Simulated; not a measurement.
# Ga4Ni2Y2, a composed functional: a self-consistent calculation at fixed positions

Program: an electronic-structure code (development build), plane waves with its own PAW datasets. The cell is disordered. It was generated, and needn't be a real material.

## Input

Lengths are in Å, energies in eV and positions fractional. Keys for the starting density, mixing and convergence are left out.

```yaml
crystal:
  lattice:
    - [4.940508, 0.44882, -0.488652]
    - [0.402933, 4.603237, 0.16366]
    - [0.874529, -0.095833, 6.081263]
  atoms:
    - { symbol: Ga, position: [0.146626, 0.190063, 0.887463] }
    - { symbol: Ga, position: [0.98434, 0.842012, 0.675285] }
    - { symbol: Ga, position: [0.801625, 0.562151, 0.02992] }
    - { symbol: Ga, position: [0.637126, 0.061483, 0.92442] }
    - { symbol: Ni, position: [0.109216, 0.840024, 0.176209] }
    - { symbol: Ni, position: [0.368076, 0.60832, 0.871512] }
    - { symbol: "Y", position: [0.016852, 0.347431, 0.425411] }
    - { symbol: "Y", position: [0.584524, 0.928279, 0.367061] }
kpoints:
  mp_grid: { grid: [4, 4, 3], shift: [0.5, 0.0, 0.0] }
magnetization:
  spin_polarized: false
scf:
  occupations: { method: fermi_dirac, width: 0.1484 }
  lower_state_search: "off"
hamiltonian:
  pseudopotentials: { kind: paw }
  xc: { exchange: slater, correlation: lda }
basis:
  ecutwfc: 420
```

## Result

- Free energy: -33865.9028 eV per cell, -4233.2379 eV per atom (its zero depends on the PAW datasets)
- Energy extrapolated to zero smearing: -33865.7224 eV per cell
- Valence electrons: 110
- k-points at the start of the run: 24
- Spin: not polarised

Electrons near each atom are the smooth valence density's integral over a sphere (radii in Å: Ga 1.40, Ni 1.38, Y 1.40). The spheres may overlap, only waves up to 11 Å⁻¹ are summed, and the values aren't ionic charges.

| Atom | Electrons |
|---|---|
| Ga 1 | 12.51 |
| Ga 2 | 12.51 |
| Ga 3 | 12.50 |
| Ga 4 | 12.38 |
| Ni 5 | 17.83 |
| Ni 6 | 17.71 |
| Y 7 | 9.08 |
| Y 8 | 9.09 |

Long-wave Fourier components of the smooth valence density, as its integral over the cell times exp(-iG·r), in electrons:

| h k l | d, Å | Re | Im |
|---|---|---|---|
| 0 0 1 | 6.137 | 30.7 | 7.70 |
| 1 0 0 | 4.907 | 16.8 | -7.64 |
| 0 1 0 | 4.553 | 8.62 | 19.5 |
| 1 0 1 | 3.905 | -2.26 | -11.0 |
| 1 0 -1 | 3.764 | -10.9 | 3.28 |
| 0 1 1 | 3.701 | -0.29 | -0.51 |
| 1 1 0 | 3.665 | 7.79 | 4.79 |
| 0 1 -1 | 3.614 | -10.7 | 9.02 |
| 1 1 1 | 3.216 | 1.41 | 2.40 |
| 1 -1 0 | 3.084 | 0.81 | -0.41 |
| 1 1 -1 | 3.082 | 14.6 | -6.39 |
| 0 0 2 | 3.068 | 3.56 | 18.1 |
| 1 -1 1 | 2.763 | -14.0 | 8.37 |
| 1 -1 -1 | 2.748 | 16.4 | -14.7 |

This state isn't known to be the ground state.
